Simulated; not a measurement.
# V2O2Cl2H2, PBEsol: a self-consistent calculation at fixed positions

Program: an electronic-structure code (development build), plane waves with its own PAW datasets. The cell is a known structure type with other elements put in, at an estimated volume. It was generated, and needn't be a real material.

## Input

Lengths are in Å, energies in eV and positions fractional. Keys for the starting density, mixing and convergence are left out.

```yaml
crystal:
  lattice:
    - [3.4177021, 0.0, 0.0]
    - [-1.70885105, 2.95981613, 0.0]
    - [0.0, 0.0, 9.54071038]
  atoms:
    - { symbol: V, position: [0.3333, 0.6667, 0.00791], spin: 2, spin_axis: [-0.9251, 0.32867, -0.19016] }
    - { symbol: V, position: [0.6666, 0.3333, 0.50791], spin: 2, spin_axis: [-0.28961, -0.04819, 0.95593] }
    - { symbol: O, position: [0.0, 0.0, 0.0892] }
    - { symbol: O, position: [0.0, 0.0, 0.5892] }
    - { symbol: Cl, position: [0.3333, 0.6667, 0.3433] }
    - { symbol: Cl, position: [0.6666, 0.3333, 0.8433] }
    - { symbol: H, position: [0.0, 0.0, 0.18] }
    - { symbol: H, position: [0.0, 0.0, 0.68] }
kpoints:
  mp_grid: { grid: [6, 6, 2], shift: [0.0, 0.0, 0.5] }
magnetization:
  noncollinear: true
  spin_orbit: false
scf:
  occupations: { method: gaussian, width: 0.0404 }
hamiltonian:
  pseudopotentials: { kind: paw }
  xc: pbesol
basis:
  ecutwfc: 420
```

## Result

- Free energy: -9048.6132 eV per cell, -1131.0766 eV per atom (its zero depends on the PAW datasets)
- Energy extrapolated to zero smearing: -9048.6132 eV per cell
- Valence electrons: 54
- k-points at the start of the run: 21
- Spin: spinor wavefunctions
- Total spin moment of the cell: about (-0.1, 0.0, 0.1) μB

Electrons near each atom are the smooth valence density's integral over a sphere (radii in Å: V 1.40, O 0.95, Cl 1.28, H 0.66). The spheres may overlap, only waves up to 11 Å⁻¹ are summed, and the values aren't ionic charges. The spin moments are the program's own, under a smooth weight round each atom that overlaps its neighbours', so an atom can show some of a neighbour's spin and they needn't add up to the total.

| Atom | Electrons | Spin moment (x, y, z), μB |
|---|---|---|
| V 1 | 12.18 | -1.14, 0.66, -1.95 |
| V 2 | 12.18 | 1.05, -0.64, 2.00 |
| O 3 | 5.97 | -0.12, 0.07, -0.20 |
| O 4 | 5.97 | 0.11, -0.07, 0.21 |
| Cl 5 | 6.29 | 0.03, -0.02, 0.05 |
| Cl 6 | 6.29 | -0.03, 0.02, -0.05 |
| H 7 | 1.36 | -0.02, 0.01, -0.04 |
| H 8 | 1.36 | 0.02, -0.01, 0.04 |

Long-wave Fourier components of the smooth valence density, as its integral over the cell times exp(-iG·r), in electrons:

| h k l | d, Å | Re | Im |
|---|---|---|---|
| 0 0 2 | 4.770 | 20.7 | -3.10 |
| 1 0 0 | 2.960 | -1.85 | 0.00 |
| 1 -1 0 | 2.960 | -1.85 | 0.00 |
| 0 1 0 | 2.960 | -1.84 | 0.00 |
| 1 0 1 | 2.827 | -5.28 | -10.9 |
| 1 0 -1 | 2.827 | 5.29 | -10.8 |
| 1 -1 1 | 2.827 | 5.28 | 10.9 |
| 1 -1 -1 | 2.827 | -5.29 | 10.8 |
| 0 1 1 | 2.827 | 5.29 | 10.9 |
| 0 1 -1 | 2.827 | -5.29 | 10.9 |
| 1 0 2 | 2.515 | -3.41 | -9.45 |
| 1 0 -2 | 2.515 | -3.41 | 9.45 |
| 1 -1 2 | 2.515 | -3.41 | -9.45 |
| 1 -1 -2 | 2.515 | -3.41 | 9.45 |

A later search on this cell and these settings reached a state 1.3 meV per atom lower, so the state above isn't the ground state.
